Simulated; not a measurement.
# Au, r2SCAN0: a self-consistent calculation at fixed positions

Program: an electronic-structure code (development build), plane waves with its own PAW datasets. The cell is a known structure type with other elements put in, at an estimated volume. It was generated, and needn't be a real material.

## Input

Lengths are in Å, energies in eV and positions fractional. Keys for the starting density, mixing and convergence are left out.

```yaml
crystal:
  lattice:
    - [2.712219, 0.0, 0.0]
    - [0.904464, 2.556968, 0.0]
    - [0.904464, 0.639452, 2.475719]
  atoms:
    - { symbol: Au, position: [0.0, 0.0, 0.0] }
kpoints:
  mp_grid: { grid: [5, 5, 5], shift: [0, 0, 0] }
magnetization:
  spin_polarized: false
scf:
  occupations: { method: gaussian, width: 0.0425 }
hamiltonian:
  pseudopotentials: { kind: paw }
  xc: r2scan0
basis:
  ecutwfc: 500
```

## Result

The hybrid ran on the mesh above. Its free energy and density were then corrected to a 7×7×7 mesh, by adding the change that an r2SCAN run showed between the two meshes.

- Free energy: -13160.3678 eV per cell, -13160.3678 eV per atom (its zero depends on the PAW datasets)
- Valence electrons: 19
- k-points at the start of the run: 19
- Spin: not polarised

Electrons near each atom are the smooth valence density's integral over a sphere (radii in Å: Au 1.40). The spheres may overlap, only waves up to 11 Å⁻¹ are summed, and the values aren't ionic charges.

| Atom | Electrons |
|---|---|
| Au 1 | 17.99 |

Long-wave Fourier components of the smooth valence density, as its integral over the cell times exp(-iG·r), in electrons:

| h k l | d, Å | Re | Im |
|---|---|---|---|
| 0 0 1 | 2.476 | 9.63 | 0.00 |
| 1 0 0 | 2.476 | 9.63 | 0.00 |
| 0 1 0 | 2.476 | 9.63 | 0.00 |
| 1 1 1 | 2.022 | 7.23 | 0.00 |
| 0 1 1 | 2.022 | 7.23 | 0.00 |
| 1 0 1 | 2.022 | 7.23 | 0.00 |
| 1 1 0 | 2.022 | 7.23 | 0.00 |
| 0 1 -1 | 1.566 | 4.25 | 0.00 |
| 1 0 -1 | 1.566 | 4.25 | 0.00 |
| 1 -1 0 | 1.566 | 4.25 | 0.00 |
| 1 1 2 | 1.323 | 2.54 | 0.00 |
| 2 1 1 | 1.323 | 2.54 | 0.00 |
| 1 2 1 | 1.323 | 2.54 | 0.00 |
| 1 1 -1 | 1.323 | 2.52 | 0.00 |

This state isn't known to be the ground state.
